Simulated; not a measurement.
# SnPd, r2SCAN: a self-consistent calculation at fixed positions

Program: an electronic-structure code (development build), plane waves with its own PAW datasets. The system is an isolated atom, molecule or cluster in a periodic box.

## Input

Lengths are in Å, energies in eV and positions fractional. Keys for the starting density, mixing and convergence are left out.

```yaml
crystal:
  lattice:
    - [12.331499, 0.0, 0.0]
    - [0.0, 11.95144, 0.0]
    - [0.0, 0.0, 12.609564]
  atoms:
    - { symbol: Sn, position: [0.59586, 0.758087, 0.849732] }
    - { symbol: Pd, position: [0.358376, 0.870075, 0.751725] }
kpoints:
  mp_grid: { grid: [1, 1, 1], shift: [0.0, 0.0, 0.0] }
magnetization:
  spin_polarized: false
scf:
  occupations: { method: fermi_dirac }
  lower_state_search: "off"
hamiltonian:
  pseudopotentials: { kind: paw }
  xc: r2scan
basis:
  ecutwfc: 500
```

## Result

- Free energy: -13017.6314 eV per cell, -6508.8157 eV per atom (its zero depends on the PAW datasets)
- Energy extrapolated to zero smearing: -13017.4879 eV per cell
- Valence electrons: 32
- k-points at the start of the run: 1
- Spin: not polarised

Electrons near each atom are the smooth valence density's integral over a sphere (radii in Å: Sn 1.40, Pd 1.40). The spheres may overlap, only waves up to 11 Å⁻¹ are summed, and the values aren't ionic charges.

| Atom | Electrons |
|---|---|
| Sn 1 | 11.91 |
| Pd 2 | 16.92 |

Long-wave Fourier components of the smooth valence density, as its integral over the cell times exp(-iG·r), in electrons:

| h k l | d, Å | Re | Im |
|---|---|---|---|
| 0 0 1 | 12.610 | 8.05 | 28.4 |
| 1 0 0 | 12.332 | -22.1 | -6.11 |
| 0 1 0 | 11.951 | 12.7 | 26.1 |
| 1 0 1 | 8.816 | 1.12 | -15.3 |
| 1 0 -1 | 8.816 | -13.7 | 23.5 |
| 0 1 1 | 8.674 | -22.3 | 19.9 |
| 0 1 -1 | 8.674 | 23.3 | -4.56 |
| 1 1 0 | 8.582 | -5.51 | -27.1 |
| 1 -1 0 | 8.582 | -10.4 | 9.68 |
| 1 1 1 | 7.095 | 20.0 | -9.81 |
| 1 1 -1 | 7.095 | -28.8 | -2.08 |
| 1 -1 1 | 7.095 | -3.80 | -5.38 |
| 1 -1 -1 | 7.095 | 11.0 | 17.5 |
| 0 0 2 | 6.305 | -20.0 | 11.8 |

This state isn't known to be the ground state.
